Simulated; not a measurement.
# In2Pb5Te2S6, a composed functional: a self-consistent calculation at fixed positions

Program: an electronic-structure code (development build), plane waves with its own PAW datasets. The cell is a known structure type with other elements put in, at an estimated volume. It was generated, and needn't be a real material.

## Input

Lengths are in Å, energies in eV and positions fractional. Keys for the starting density, mixing and convergence are left out.

```yaml
crystal:
  lattice:
    - [4.216536, 0.0, 0.0]
    - [-2.108268, 3.651627, 0.0]
    - [0.0, 0.0, 27.142038]
  atoms:
    - { symbol: In, position: [0.0, 0.0, 0.12157] }
    - { symbol: In, position: [0.0, 0.0, 0.87843] }
    - { symbol: Pb, position: [0.33333, 0.66667, 0.75138] }
    - { symbol: Pb, position: [0.66667, 0.33333, 0.24862] }
    - { symbol: Pb, position: [0.33333, 0.66667, 0.37407] }
    - { symbol: Pb, position: [0.66667, 0.33333, 0.62593] }
    - { symbol: Pb, position: [0.0, 0.0, 0.5] }
    - { symbol: Te, position: [0.33333, 0.66667, 0.94407] }
    - { symbol: Te, position: [0.66667, 0.33333, 0.05593] }
    - { symbol: S, position: [0.33333, 0.66667, 0.18609] }
    - { symbol: S, position: [0.66667, 0.33333, 0.81391] }
    - { symbol: S, position: [0.0, 0.0, 0.3115] }
    - { symbol: S, position: [0.0, 0.0, 0.6885] }
    - { symbol: S, position: [0.33333, 0.66667, 0.56288] }
    - { symbol: S, position: [0.66667, 0.33333, 0.43712] }
kpoints:
  mp_grid: { grid: [5, 5, 1], shift: [0.0, 0.0, 0.5] }
magnetization:
  spin_polarized: false
scf:
  occupations: { method: gaussian, width: 0.0365 }
  lower_state_search: "off"
hamiltonian:
  pseudopotentials: { kind: paw }
  xc: { exchange: rpw86, correlation: lda }
basis:
  ecutwfc: 420
```

## Result

- Free energy: -91629.9322 eV per cell, -6108.6621 eV per atom (its zero depends on the PAW datasets)
- Energy extrapolated to zero smearing: -91629.9298 eV per cell
- Valence electrons: 164
- k-points at the start of the run: 5
- Spin: not polarised

Electrons near each atom are the smooth valence density's integral over a sphere (radii in Å: In 1.40, Pb 1.40, Te 1.40, S 1.32). The spheres may overlap, only waves up to 11 Å⁻¹ are summed, and the values aren't ionic charges.

| Atom | Electrons |
|---|---|
| In 1 | 11.28 |
| In 2 | 11.28 |
| Pb 3 | 11.87 |
| Pb 4 | 11.87 |
| Pb 5 | 11.88 |
| Pb 6 | 11.88 |
| Pb 7 | 11.88 |
| Te 8 | 14.08 |
| Te 9 | 14.08 |
| S 10 | 5.28 |
| S 11 | 5.28 |
| S 12 | 5.33 |
| S 13 | 5.33 |
| S 14 | 5.33 |
| S 15 | 5.33 |

Long-wave Fourier components of the smooth valence density, as its integral over the cell times exp(-iG·r), in electrons:

| h k l | d, Å | Re | Im |
|---|---|---|---|
| 0 0 1 | 27.142 | 4.53 | 0.00 |
| 0 0 2 | 13.571 | 2.86 | 0.00 |
| 0 0 3 | 9.047 | -0.48 | 0.00 |
| 0 0 4 | 6.785 | -6.20 | 0.00 |
| 0 0 5 | 5.428 | -13.0 | 0.00 |
| 0 0 6 | 4.524 | -18.8 | 0.00 |
| 0 0 7 | 3.877 | -23.3 | 0.00 |
| 0 1 0 | 3.652 | -2.35 | 0.00 |
| 1 0 0 | 3.652 | -2.35 | 0.00 |
| 1 -1 0 | 3.652 | -2.35 | 0.00 |
| 0 1 1 | 3.619 | -8.79 | 0.00 |
| 0 1 -1 | 3.619 | 6.49 | 0.00 |
| 1 0 1 | 3.619 | 6.49 | 0.00 |
| 1 0 -1 | 3.619 | -8.79 | 0.00 |

This state isn't known to be the ground state.
